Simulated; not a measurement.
# TlDy2Si4Al6, r2SCAN: a self-consistent calculation at fixed positions

Program: an electronic-structure code (development build), plane waves with its own PAW datasets. The cell is a known structure type with other elements put in, then strained and with its atoms displaced. It was generated, and needn't be a real material.

## Input

Lengths are in Å, energies in eV and positions fractional. Keys for the starting density, mixing and convergence are left out.

```yaml
crystal:
  lattice:
    - [4.479034, 0.057474, -0.012947]
    - [-2.274722, 1.36711, 17.314717]
    - [2.189743, -3.718286, -0.038261]
  atoms:
    - { symbol: Tl, position: [0.996625, 0.995232, 0.019178] }
    - { symbol: Dy, position: [0.435369, 0.298029, 0.412767] }
    - { symbol: Dy, position: [0.564674, 0.694905, 0.614467] }
    - { symbol: Si, position: [0.11945, 0.399878, 0.089266] }
    - { symbol: Si, position: [0.918463, 0.607467, 0.789985] }
    - { symbol: Si, position: [0.677953, 0.20862, 0.783645] }
    - { symbol: Si, position: [0.225751, 0.794343, 0.313143] }
    - { symbol: Al, position: [0.783426, 0.044713, 0.630699] }
    - { symbol: Al, position: [0.346393, 0.964125, 0.314533] }
    - { symbol: Al, position: [0.043335, 0.144761, 0.084112] }
    - { symbol: Al, position: [0.913058, 0.845653, 0.967816] }
    - { symbol: Al, position: [0.800872, 0.43959, 0.792496] }
    - { symbol: Al, position: [0.208646, 0.549707, 0.177172] }
kpoints:
  mp_grid: { grid: [5, 1, 5], shift: [0.5, 0.0, 0.0] }
magnetization:
  spin_polarized: false
scf:
  occupations: { method: fermi_dirac, width: 0.0129 }
hamiltonian:
  pseudopotentials: { kind: paw }
  xc: r2scan
basis:
  ecutwfc: 500
```

## Result

- Free energy: -38482.5749 eV per cell, -2960.1981 eV per atom (its zero depends on the PAW datasets)
- Energy extrapolated to zero smearing: -38482.5606 eV per cell
- Valence electrons: 87
- k-points at the start of the run: 13
- Spin: not polarised

Electrons near each atom are the smooth valence density's integral over a sphere (radii in Å: Tl 1.40, Dy 1.40, Si 1.40, Al 1.40). The spheres may overlap, only waves up to 11 Å⁻¹ are summed, and the values aren't ionic charges.

| Atom | Electrons |
|---|---|
| Tl 1 | 11.94 |
| Dy 2 | 17.84 |
| Dy 3 | 17.83 |
| Si 4 | 3.33 |
| Si 5 | 3.31 |
| Si 6 | 3.24 |
| Si 7 | 3.23 |
| Al 8 | 2.26 |
| Al 9 | 2.16 |
| Al 10 | 1.95 |
| Al 11 | 1.94 |
| Al 12 | 1.89 |
| Al 13 | 1.92 |

Long-wave Fourier components of the smooth valence density, as its integral over the cell times exp(-iG·r), in electrons:

| h k l | d, Å | Re | Im |
|---|---|---|---|
| 0 1 0 | 17.296 | -0.35 | 0.00 |
| 0 2 0 | 8.648 | -15.3 | -0.68 |
| 0 3 0 | 5.765 | 34.2 | 2.08 |
| 0 4 0 | 4.324 | 15.7 | 1.78 |
| 1 0 0 | 3.879 | -13.6 | 0.06 |
| 1 -1 0 | 3.844 | 23.2 | -1.00 |
| 1 -1 1 | 3.794 | -15.7 | 2.80 |
| 1 0 1 | 3.752 | 17.9 | -1.95 |
| 0 0 1 | 3.731 | -11.7 | 1.50 |
| 1 1 0 | 3.728 | 6.29 | 1.96 |
| 0 1 -1 | 3.716 | 27.4 | 3.42 |
| 1 -2 1 | 3.660 | 11.6 | -2.77 |
| 1 -2 0 | 3.637 | 20.5 | -1.02 |
| 0 1 1 | 3.582 | -0.68 | -2.53 |

This state isn't known to be the ground state.
